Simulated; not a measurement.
# AuAgF4, r2SCAN: a self-consistent calculation at fixed positions

Program: an electronic-structure code (development build), plane waves with its own PAW datasets. The cell is a crystal's, with a point defect. It was generated, and needn't be a real material. It carries a charge of +2 e.

## Input

Lengths are in Å, energies in eV and positions fractional. Keys for the starting density, mixing and convergence are left out.

```yaml
crystal:
  lattice:
    - [3.32203, -0.003949, 0.009767]
    - [-0.005404, 4.440207, -0.009437]
    - [0.456817, -0.010085, 4.546053]
  atoms:
    - { symbol: Au, position: [0.002045, 0.00872, 0.996804] }
    - { symbol: Ag, position: [0.515237, 0.501369, 0.506382] }
    - { symbol: F, position: [0.985321, 0.30581, 0.2961] }
    - { symbol: F, position: [0.536307, 0.78832, 0.184524] }
    - { symbol: F, position: [0.039813, 0.690822, 0.692092] }
    - { symbol: F, position: [0.453446, 0.201032, 0.806318] }
kpoints:
  mp_grid: { grid: [5, 4, 4], shift: [0.0, 0.0, 0.0] }
magnetization:
  spin_polarized: false
scf:
  occupations: { method: fermi_dirac }
  lower_state_search: "off"
hamiltonian:
  pseudopotentials: { kind: paw }
  xc: r2scan
total_charge: 2
basis:
  ecutwfc: 500
```

## Result

- Free energy: -24021.0035 eV per cell, -4003.5006 eV per atom (its zero depends on the PAW datasets)
- Energy extrapolated to zero smearing: -24020.9657 eV per cell
- Valence electrons: 64
- k-points at the start of the run: 42
- Spin: not polarised

Electrons near each atom are the smooth valence density's integral over a sphere (radii in Å: Au 1.40, Ag 1.40, F 0.96). The spheres may overlap, only waves up to 11 Å⁻¹ are summed, and the values aren't ionic charges.

| Atom | Electrons |
|---|---|
| Au 1 | 18.08 |
| Ag 2 | 18.38 |
| F 3 | 6.73 |
| F 4 | 6.70 |
| F 5 | 6.72 |
| F 6 | 6.76 |

Long-wave Fourier components of the smooth valence density, as the integral over the cell of the density times exp(-iG·r), in electrons:

| h k l | d, Å | Re | Im |
|---|---|---|---|
| 0 0 1 | 4.545 | 0.09 | 0.88 |
| 0 1 0 | 4.440 | -1.64 | -0.59 |
| 1 0 0 | 3.304 | -0.60 | -0.13 |
| 0 1 -1 | 3.183 | 27.0 | -0.82 |
| 0 1 1 | 3.169 | 27.1 | -0.77 |
| 1 0 1 | 2.814 | 19.6 | -1.52 |
| 1 -1 0 | 2.653 | 16.2 | -0.11 |
| 1 1 0 | 2.648 | 14.5 | -2.07 |
| 1 0 -1 | 2.551 | 10.4 | -0.41 |
| 1 -1 1 | 2.381 | 16.3 | 1.62 |
| 1 1 1 | 2.372 | -18.0 | 0.41 |
| 0 0 2 | 2.272 | 4.88 | -1.32 |
| 0 2 0 | 2.220 | 3.88 | -1.72 |
| 1 1 -1 | 2.212 | 12.7 | -0.83 |

This state isn't known to be the ground state.
